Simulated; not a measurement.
# W3HHf2, PBE: a self-consistent calculation at fixed positions

Program: an electronic-structure code (development build), plane waves with its own PAW datasets. The cell is a crystal's, with a point defect. It was generated, and needn't be a real material.

## Input

Lengths are in Å, energies in eV and positions fractional. Keys for the starting density, mixing and convergence are left out.

```yaml
crystal:
  lattice:
    - [-0.0697, 3.858319, 3.786696]
    - [3.581639, 0.044937, 3.672059]
    - [3.726373, 3.888416, -0.099797]
  atoms:
    - { symbol: W, position: [0.620286, 0.608631, 0.592569] }
    - { symbol: H, position: [0.169213, 0.599703, 0.638649] }
    - { symbol: W, position: [0.556863, 0.646631, 0.160497] }
    - { symbol: W, position: [0.62118, 0.068305, 0.663643] }
    - { symbol: Hf, position: [0.022092, 0.018933, 0.002355] }
    - { symbol: Hf, position: [0.256346, 0.310684, 0.202267] }
kpoints:
  mp_grid: { grid: [4, 4, 4], shift: [0.0, 0.0, 0.5] }
magnetization:
  spin_polarized: false
scf:
  occupations: { method: fermi_dirac, width: 0.02 }
  lower_state_search: "off"
hamiltonian:
  pseudopotentials: { kind: paw }
  xc: pbe
basis:
  ecutwfc: 420
```

## Result

- Free energy: -62608.6490 eV per cell, -10434.7748 eV per atom (its zero depends on the PAW datasets)
- Energy extrapolated to zero smearing: -62608.6450 eV per cell
- Valence electrons: 95
- k-points at the start of the run: 32
- Spin: not polarised

Electrons near each atom are the smooth valence density's integral over a sphere (radii in Å: W 1.40, H 0.66, Hf 1.40). The spheres may overlap, only waves up to 11 Å⁻¹ are summed, and the values aren't ionic charges.

| Atom | Electrons |
|---|---|
| W 1 | 12.68 |
| H 2 | 0.48 |
| W 3 | 12.73 |
| W 4 | 12.60 |
| Hf 5 | 23.93 |
| Hf 6 | 23.99 |

Long-wave Fourier components of the smooth valence density, as its integral over the cell times exp(-iG·r), in electrons:

| h k l | d, Å | Re | Im |
|---|---|---|---|
| 0 0 1 | 4.462 | 18.6 | -14.3 |
| 1 0 0 | 4.415 | -4.02 | -7.14 |
| 1 1 1 | 4.302 | 13.7 | 8.17 |
| 0 1 0 | 4.234 | 7.58 | -11.2 |
| 1 0 1 | 3.850 | -1.12 | -16.5 |
| 1 1 0 | 3.775 | 1.57 | -5.62 |
| 0 1 1 | 3.684 | 4.86 | 7.05 |
| 1 0 -1 | 2.716 | 38.1 | -10.6 |
| 2 1 1 | 2.702 | 36.0 | -7.01 |
| 0 1 -1 | 2.689 | 23.7 | -16.5 |
| 1 1 2 | 2.689 | 26.3 | -4.94 |
| 1 -1 0 | 2.635 | 35.6 | 10.1 |
| 1 2 1 | 2.564 | 23.7 | -19.2 |
| 1 0 2 | 2.331 | 16.2 | 19.5 |

This state isn't known to be the ground state.
